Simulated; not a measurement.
# F8Ni2Ba2, a composed functional: a self-consistent calculation at fixed positions

Program: an electronic-structure code (development build), plane waves with its own PAW datasets. The cell is a known structure type with other elements put in, at an estimated volume. It was generated, and needn't be a real material.

## Input

Lengths are in Å, energies in eV and positions fractional. Keys for the starting density, mixing and convergence are left out.

```yaml
crystal:
  lattice:
    - [-5.90086609, 0.0, 0.0]
    - [0.0, 0.0, 4.28859682]
    - [0.0, 7.52173325, 2.1442979]
  atoms:
    - { symbol: F, position: [0.9926, 0.0799, 0.8402] }
    - { symbol: F, position: [0.4926, 0.9201, 0.1598] }
    - { symbol: F, position: [0.2764, 0.669, 0.662] }
    - { symbol: F, position: [0.7764, 0.331, 0.338] }
    - { symbol: Ni, position: [0.99884, 0.58647, 0.82706] }
    - { symbol: Ni, position: [0.49884, 0.41353, 0.17294] }
    - { symbol: Ba, position: [0.54, 0.15076, 0.69848] }
    - { symbol: Ba, position: [0.04, 0.84924, 0.30152] }
    - { symbol: F, position: [0.801, 0.6989, 0.6022] }
    - { symbol: F, position: [0.301, 0.3011, 0.3978] }
    - { symbol: F, position: [0.1645, 0.4689, 0.0622] }
    - { symbol: F, position: [0.6645, 0.5311, 0.9378] }
kpoints:
  mp_grid: { grid: [3, 5, 3], shift: [0.0, 0.0, 0.5] }
magnetization:
  spin_polarized: false
scf:
  occupations: { method: fermi_dirac, width: 0.0135 }
  lower_state_search: "off"
hamiltonian:
  pseudopotentials: { kind: paw }
  xc: { exchange: r2scan, correlation: pbe }
basis:
  ecutwfc: 500
```

## Result

- Free energy: -30106.7704 eV per cell, -2508.8975 eV per atom (its zero depends on the PAW datasets)
- Energy extrapolated to zero smearing: -30106.7681 eV per cell
- Valence electrons: 112
- k-points at the start of the run: 16
- Spin: not polarised

Electrons near each atom are the smooth valence density's integral over a sphere (radii in Å: F 0.96, Ni 1.38, Ba 1.40). The spheres may overlap, only waves up to 11 Å⁻¹ are summed, and the values aren't ionic charges.

| Atom | Electrons |
|---|---|
| F 1 | 6.71 |
| F 2 | 6.71 |
| F 3 | 6.74 |
| F 4 | 6.74 |
| Ni 5 | 17.25 |
| Ni 6 | 17.25 |
| Ba 7 | 7.31 |
| Ba 8 | 7.31 |
| F 9 | 6.75 |
| F 10 | 6.75 |
| F 11 | 6.72 |
| F 12 | 6.72 |

Long-wave Fourier components of the smooth valence density, as its integral over the cell times exp(-iG·r), in electrons:

| h k l | d, Å | Re | Im |
|---|---|---|---|
| 0 0 1 | 7.522 | 12.4 | 0.00 |
| 1 0 1 | 4.643 | -4.25 | 25.5 |
| 1 0 -1 | 4.643 | 4.25 | -25.5 |
| 0 1 0 | 4.124 | -30.9 | 0.00 |
| 0 1 1 | 4.124 | -30.9 | 0.00 |
| 0 0 2 | 3.761 | -22.9 | 0.00 |
| 1 1 0 | 3.380 | -0.55 | 16.2 |
| 1 1 1 | 3.380 | 0.55 | -16.2 |
| 1 -1 0 | 3.380 | 0.55 | -16.2 |
| 1 -1 -1 | 3.380 | -0.55 | 16.2 |
| 0 1 -1 | 3.259 | 6.32 | 0.00 |
| 0 1 2 | 3.259 | 6.32 | 0.00 |
| 1 0 2 | 3.171 | -6.10 | 31.6 |
| 1 0 -2 | 3.171 | 6.10 | -31.6 |

This state isn't known to be the ground state.
